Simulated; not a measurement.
# FeSnRu2, a composed functional: a self-consistent calculation at fixed positions

Program: an electronic-structure code (development build), plane waves with its own PAW datasets. The cell matches entry 1523355 of the Crystallography Open Database, at 1.046 times its volume per atom.

## Input

Lengths are in Å, energies in eV and positions fractional. Keys for the starting density, mixing and convergence are left out.

```yaml
crystal:
  lattice:
    - [0.0, 3.147588, 3.147588]
    - [3.147588, 0.0, 3.147588]
    - [3.147588, 3.147588, 0.0]
  atoms:
    - { symbol: Fe, position: [0.0, 0.0, 0.0], spin: 4.0 }
    - { symbol: Sn, position: [0.5, 0.5, 0.5] }
    - { symbol: Ru, position: [0.25, 0.25, 0.25], spin: 2.0 }
    - { symbol: Ru, position: [0.75, 0.75, 0.75], spin: 2.0 }
kpoints:
  mp_grid: { grid: [3, 3, 3], shift: [0, 0, 0] }
magnetization:
  spin_polarized: true
scf:
  occupations: { method: fermi_dirac }
hamiltonian:
  pseudopotentials: { kind: paw }
  xc:
    exchange: pbe
    correlation: pbe
    exx: { coeff: 0.281, omega: 0.269 }
basis:
  ecutwfc: 420
```

## Result

The hybrid ran on the mesh above. Its free energy and density were then corrected to a 5×5×5 mesh, by adding the change that a PBE run showed between the two meshes.

- Free energy: -22270.0931 eV per cell, -5567.5233 eV per atom (its zero depends on the PAW datasets)
- Valence electrons: 62
- k-points at the start of the run: 4
- Spin: collinear
- Total spin moment of the cell: about 4.2 μB

Electrons near each atom are the smooth valence density's integral over a sphere (radii in Å: Fe 1.40, Sn 1.40, Ru 1.40). The spheres may overlap, only waves up to 11 Å⁻¹ are summed, and the values aren't ionic charges. The spin moments are the program's own, from other spheres that don't overlap.

| Atom | Electrons | Spin moment, μB |
|---|---|---|
| Fe 1 | 15.32 | 3.64 |
| Sn 2 | 12.54 | -0.04 |
| Ru 3 | 15.20 | 0.49 |
| Ru 4 | 15.20 | 0.49 |

Long-wave Fourier components of the smooth valence density, as its integral over the cell times exp(-iG·r), in electrons:

| h k l | d, Å | Re | Im |
|---|---|---|---|
| 0 0 1 | 3.635 | 3.01 | 0.00 |
| 0 1 0 | 3.635 | 3.01 | 0.00 |
| 1 0 0 | 3.635 | 3.01 | 0.00 |
| 1 1 1 | 3.635 | 3.01 | 0.00 |
| 0 1 1 | 3.148 | -0.14 | 0.00 |
| 1 0 1 | 3.148 | -0.14 | 0.00 |
| 1 1 0 | 3.148 | -0.14 | 0.00 |
| 0 1 -1 | 2.226 | 28.7 | 0.00 |
| 1 0 -1 | 2.226 | 28.7 | 0.00 |
| 1 1 2 | 2.226 | 28.7 | 0.00 |
| 1 2 1 | 2.226 | 28.7 | 0.00 |
| 1 -1 0 | 2.226 | 28.7 | 0.00 |
| 2 1 1 | 2.226 | 28.7 | 0.00 |
| 0 1 2 | 1.898 | 3.06 | 0.00 |

This state isn't known to be the ground state.
